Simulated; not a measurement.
# I6Li2Zr, r2SCAN: a self-consistent calculation at fixed positions

Program: an electronic-structure code (development build), plane waves with its own PAW datasets. The cell is a known structure type with other elements put in, then strained and with its atoms displaced. It was generated, and needn't be a real material.

## Input

Lengths are in Å, energies in eV and positions fractional. Keys for the starting density, mixing and convergence are left out.

```yaml
crystal:
  lattice:
    - [7.0153, 0.090042, 0.11672]
    - [-3.429671, 6.235966, -0.261869]
    - [0.10922, -0.219892, 6.559349]
  atoms:
    - { symbol: I, position: [0.394577, 0.024084, 0.237867] }
    - { symbol: I, position: [0.016413, 0.345319, 0.230835] }
    - { symbol: I, position: [0.676691, 0.656156, 0.261698] }
    - { symbol: I, position: [0.021329, 0.664136, 0.788574] }
    - { symbol: I, position: [0.660328, 0.977704, 0.770572] }
    - { symbol: I, position: [0.338471, 0.35198, 0.753268] }
    - { symbol: Li, position: [0.31752, 0.674421, 0.539926] }
    - { symbol: Li, position: [0.68387, 0.30162, 0.473826] }
    - { symbol: Zr, position: [0.025769, 0.009859, 7.4e-05] }
kpoints:
  mp_grid: { grid: [3, 3, 3], shift: [0.5, 0.0, 0.0] }
magnetization:
  spin_polarized: false
scf:
  occupations: { method: methfessel_paxton, width: 0.2594 }
  lower_state_search: "off"
hamiltonian:
  pseudopotentials: { kind: paw }
  xc: r2scan
basis:
  ecutwfc: 500
```

## Result

- Free energy: -49782.9060 eV per cell, -5531.4340 eV per atom (its zero depends on the PAW datasets)
- Energy extrapolated to zero smearing: -49782.9061 eV per cell
- Valence electrons: 120
- k-points at the start of the run: 14
- Spin: not polarised

Electrons near each atom are the smooth valence density's integral over a sphere (radii in Å: I 1.40, Li 1.40, Zr 1.40). The spheres may overlap, only waves up to 11 Å⁻¹ are summed, and the values aren't ionic charges.

| Atom | Electrons |
|---|---|
| I 1 | 15.16 |
| I 2 | 15.19 |
| I 3 | 15.12 |
| I 4 | 15.20 |
| I 5 | 15.15 |
| I 6 | 15.13 |
| Li 7 | 2.61 |
| Li 8 | 2.62 |
| Zr 9 | 9.74 |

Long-wave Fourier components of the smooth valence density, as its integral over the cell times exp(-iG·r), in electrons:

| h k l | d, Å | Re | Im |
|---|---|---|---|
| 0 0 1 | 6.546 | 12.6 | -0.23 |
| 0 1 0 | 6.269 | 4.04 | 0.02 |
| 1 0 0 | 6.190 | 2.84 | -0.91 |
| 1 -1 0 | 6.050 | 3.21 | 2.82 |
| 0 1 -1 | 4.686 | 15.5 | 0.04 |
| 1 -1 1 | 4.587 | 2.68 | 0.82 |
| 1 0 -1 | 4.503 | 7.94 | -4.12 |
| 1 0 1 | 4.492 | 18.0 | -0.30 |
| 0 1 1 | 4.384 | 5.17 | 0.20 |
| 1 -1 -1 | 4.312 | 9.37 | -2.97 |
| 1 1 0 | 3.633 | -29.3 | 4.50 |
| 1 -2 0 | 3.548 | -23.9 | 1.25 |
| 2 -1 0 | 3.505 | -16.6 | 3.12 |
| 0 0 2 | 3.273 | -53.3 | 5.39 |

This state isn't known to be the ground state.
